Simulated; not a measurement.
# NiSi3P4, HSE06: a self-consistent calculation at fixed positions

Program: an electronic-structure code (development build), plane waves with its own PAW datasets. The cell matches entry 1535789 of the Crystallography Open Database, at 1.004 times its volume per atom.

## Input

Lengths are in Å, energies in eV and positions fractional. Keys for the starting density, mixing and convergence are left out.

```yaml
crystal:
  lattice:
    - [0.0, 5.166336, 0.0]
    - [5.166336, 0.0, 0.0]
    - [2.583168, 2.583168, -5.181556]
  atoms:
    - { symbol: Ni, position: [0.0, 0.0, 0.0] }
    - { symbol: Si, position: [0.5, 0.5, 0.0] }
    - { symbol: P, position: [0.6386, 0.1242, 0.2372] }
    - { symbol: P, position: [0.8758, 0.8758, 0.7628] }
    - { symbol: P, position: [0.1242, 0.6386, 0.2372] }
    - { symbol: P, position: [0.3614, 0.3614, 0.7628] }
    - { symbol: Si, position: [0.25, 0.75, 0.5] }
    - { symbol: Si, position: [0.75, 0.25, 0.5] }
kpoints:
  mp_grid: { grid: [2, 2, 2], shift: [0, 0, 0] }
magnetization:
  spin_polarized: false
scf:
  occupations: { method: methfessel_paxton, width: 0.0941 }
hamiltonian:
  pseudopotentials: { kind: paw }
  xc: hse06
basis:
  ecutwfc: 420
```

## Result

The hybrid ran on the mesh above. Its free energy and density were then corrected to a 4×4×4 mesh, by adding the change that a PBE run showed between the two meshes.

- Free energy: -10773.4309 eV per cell, -1346.6789 eV per atom (its zero depends on the PAW datasets)
- Valence electrons: 50
- k-points at the start of the run: 4
- Spin: not polarised

Electrons near each atom are the smooth valence density's integral over a sphere (radii in Å: Ni 1.38, Si 1.40, P 1.39). The spheres may overlap, only waves up to 11 Å⁻¹ are summed, and the values aren't ionic charges.

| Atom | Electrons |
|---|---|
| Ni 1 | 18.42 |
| Si 2 | 3.77 |
| P 3 | 4.99 |
| P 4 | 4.99 |
| P 5 | 4.99 |
| P 6 | 4.99 |
| Si 7 | 3.62 |
| Si 8 | 3.62 |

Long-wave Fourier components of the smooth valence density, as its integral over the cell times exp(-iG·r), in electrons:

| h k l | d, Å | Re | Im |
|---|---|---|---|
| 0 0 1 | 5.182 | 15.0 | 0.00 |
| 0 1 0 | 4.624 | 14.1 | 0.00 |
| 0 1 1 | 4.624 | 14.1 | 0.00 |
| 1 0 0 | 4.624 | 14.1 | 0.00 |
| 1 0 1 | 4.624 | 14.1 | 0.00 |
| 1 1 1 | 3.653 | 13.4 | 0.00 |
| 1 -1 0 | 3.653 | 13.4 | 0.00 |
| 1 1 0 | 2.986 | 16.8 | 7.08 |
| 1 1 2 | 2.986 | 16.8 | -7.08 |
| 1 -1 1 | 2.986 | 16.8 | 7.08 |
| 1 -1 -1 | 2.986 | 16.8 | -7.08 |
| 0 1 2 | 2.872 | 12.4 | 0.00 |
| 0 1 -1 | 2.872 | 12.4 | 0.00 |
| 1 0 2 | 2.872 | 12.4 | 0.00 |

This state isn't known to be the ground state.
